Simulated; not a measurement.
# Os2Mo6, a composed functional +U: a self-consistent calculation at fixed positions

Program: an electronic-structure code (development build), plane waves with its own PAW datasets. The cell is strained, with displaced atoms. It was generated, and needn't be a real material.

## Input

Lengths are in Å, energies in eV and positions fractional. Keys for the starting density, mixing and convergence are left out.

```yaml
crystal:
  lattice:
    - [4.953463, -0.00253, -0.006905]
    - [-0.00253, 4.954416, 0.011103]
    - [-0.006905, 0.011103, 4.948117]
  atoms:
    - { symbol: Os, position: [0.007679, 0.012797, 0.001095] }
    - { symbol: Os, position: [0.508355, 0.493704, 0.49891] }
    - { symbol: Mo, position: [0.243469, 0.993021, 0.50481] }
    - { symbol: Mo, position: [0.511941, 0.762688, 0.996424] }
    - { symbol: Mo, position: [0.736332, 0.997809, 0.499238] }
    - { symbol: Mo, position: [0.502531, 0.247072, 0.000923] }
    - { symbol: Mo, position: [0.976767, 0.502346, 0.759181] }
    - { symbol: Mo, position: [0.001645, 0.490048, 0.248594] }
kpoints:
  mp_grid: { grid: [4, 4, 4], shift: [0.5, 0.5, 0.0] }
magnetization:
  spin_polarized: false
scf:
  occupations: { method: fermi_dirac }
  lower_state_search: "off"
hamiltonian:
  pseudopotentials: { kind: paw }
  xc: { exchange: b88, correlation: pbe }
  hubbard:
    projectors: all-electron-ortho-atomic
    sites: [{ species: Mo, l: d, u_eff: 3.3 }]
basis:
  ecutwfc: 420
```

## Result

- Free energy: -52650.3031 eV per cell, -6581.2879 eV per atom (its zero depends on the PAW datasets)
- Energy extrapolated to zero smearing: -52650.1892 eV per cell
- Valence electrons: 116
- k-points at the start of the run: 32
- Spin: not polarised

Electrons near each atom are the smooth valence density's integral over a sphere (radii in Å: Os 1.40, Mo 1.40). The spheres may overlap, only waves up to 11 Å⁻¹ are summed, and the values aren't ionic charges.

| Atom | Electrons |
|---|---|
| Os 1 | 15.11 |
| Os 2 | 15.08 |
| Mo 3 | 12.96 |
| Mo 4 | 12.98 |
| Mo 5 | 13.00 |
| Mo 6 | 13.02 |
| Mo 7 | 13.00 |
| Mo 8 | 12.98 |

Eigenvalues of the Hubbard occupation matrices (for one spin):

- Mo 3 4d: 0.42 0.52 0.53 0.57 0.61
- Mo 4 4d: 0.45 0.51 0.52 0.57 0.61
- Mo 5 4d: 0.43 0.52 0.52 0.57 0.61
- Mo 6 4d: 0.41 0.52 0.52 0.58 0.61
- Mo 7 4d: 0.43 0.51 0.53 0.58 0.60
- Mo 8 4d: 0.41 0.52 0.52 0.58 0.62

Long-wave Fourier components of the smooth valence density, as its integral over the cell times exp(-iG·r), in electrons:

| h k l | d, Å | Re | Im |
|---|---|---|---|
| 0 1 0 | 4.954 | 1.06 | -1.46 |
| 1 0 0 | 4.953 | -0.57 | 2.53 |
| 0 0 1 | 4.948 | 0.74 | 0.28 |
| 0 1 1 | 3.509 | 2.33 | -0.73 |
| 1 0 -1 | 3.506 | 5.16 | 0.10 |
| 1 -1 0 | 3.505 | 2.08 | -1.43 |
| 1 1 0 | 3.501 | 1.47 | -3.05 |
| 1 0 1 | 3.496 | 2.94 | -0.39 |
| 0 1 -1 | 3.493 | 4.25 | -1.20 |
| 1 -1 -1 | 2.867 | -1.98 | 1.06 |
| 1 1 1 | 2.860 | -0.59 | -1.02 |
| 1 1 -1 | 2.856 | -2.66 | -0.90 |
| 1 -1 1 | 2.853 | 1.55 | 1.00 |
| 0 2 0 | 2.477 | 26.7 | 1.46 |

This state isn't known to be the ground state.
